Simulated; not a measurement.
# K2Mo2Rh8, a composed functional: a self-consistent calculation at fixed positions

Program: an electronic-structure code (development build), plane waves with its own PAW datasets. The cell is a known structure type with other elements put in, at an estimated volume. It was generated, and needn't be a real material.

## Input

Lengths are in Å, energies in eV and positions fractional. Keys for the starting density, mixing and convergence are left out.

```yaml
crystal:
  lattice:
    - [0.0, 7.96126822, 0.0]
    - [7.96126822, 0.0, 0.0]
    - [3.98063361, 3.98063361, -6.18393694]
  atoms:
    - { symbol: K, position: [0.0, 0.0, 0.0] }
    - { symbol: K, position: [0.75, 0.25, 0.5] }
    - { symbol: Mo, position: [0.5, 0.5, 0.0] }
    - { symbol: Mo, position: [0.25, 0.75, 0.5] }
    - { symbol: Rh, position: [0.25, 0.36, 0.64] }
    - { symbol: Rh, position: [0.11, 0.36, 0.14] }
    - { symbol: Rh, position: [0.11, 0.0, 0.64] }
    - { symbol: Rh, position: [0.75, 0.5, 0.14] }
    - { symbol: Rh, position: [0.5, 0.89, 0.86] }
    - { symbol: Rh, position: [0.64, 0.89, 0.36] }
    - { symbol: Rh, position: [0.64, 0.25, 0.86] }
    - { symbol: Rh, position: [0.0, 0.75, 0.36] }
kpoints:
  mp_grid: { grid: [3, 3, 3], shift: [0.0, 0.0, 0.0] }
magnetization:
  spin_polarized: false
scf:
  occupations: { method: fermi_dirac }
  lower_state_search: "off"
hamiltonian:
  pseudopotentials: { kind: paw }
  xc: { exchange: { b88: 0.48, slater: 0.52 }, correlation: lda }
basis:
  ecutwfc: 420
```

## Result

- Free energy: -63847.2013 eV per cell, -5320.6001 eV per atom (its zero depends on the PAW datasets)
- Energy extrapolated to zero smearing: -63846.8527 eV per cell
- Valence electrons: 182
- k-points at the start of the run: 6
- Spin: not polarised

Electrons near each atom are the smooth valence density's integral over a sphere (radii in Å: K 1.40, Mo 1.40, Rh 1.40). The spheres may overlap, only waves up to 11 Å⁻¹ are summed, and the values aren't ionic charges.

| Atom | Electrons |
|---|---|
| K 1 | 8.07 |
| K 2 | 8.07 |
| Mo 3 | 12.10 |
| Mo 4 | 12.10 |
| Rh 5 | 15.81 |
| Rh 6 | 15.81 |
| Rh 7 | 15.81 |
| Rh 8 | 15.81 |
| Rh 9 | 15.81 |
| Rh 10 | 15.81 |
| Rh 11 | 15.81 |
| Rh 12 | 15.81 |

Long-wave Fourier components of the smooth valence density, as its integral over the cell times exp(-iG·r), in electrons:

| h k l | d, Å | Re | Im |
|---|---|---|---|
| 0 1 0 | 6.694 | -0.38 | 0.38 |
| 1 0 0 | 6.694 | -0.38 | -0.38 |
| 0 1 1 | 6.694 | -0.38 | -0.38 |
| 1 0 1 | 6.694 | -0.38 | 0.38 |
| 1 1 0 | 4.163 | 6.55 | 0.00 |
| 1 -1 1 | 4.163 | 6.55 | 0.00 |
| 1 -1 -1 | 4.163 | 6.55 | 0.00 |
| 1 1 2 | 4.163 | 6.55 | 0.00 |
| 0 2 1 | 3.981 | 31.4 | 0.00 |
| 2 0 1 | 3.981 | 31.4 | 0.00 |
| 0 1 -1 | 3.661 | -37.9 | -37.9 |
| 1 0 -1 | 3.661 | -37.9 | 37.9 |
| 0 1 2 | 3.661 | -37.9 | 37.9 |
| 1 0 2 | 3.661 | -37.9 | -37.9 |

This state isn't known to be the ground state.
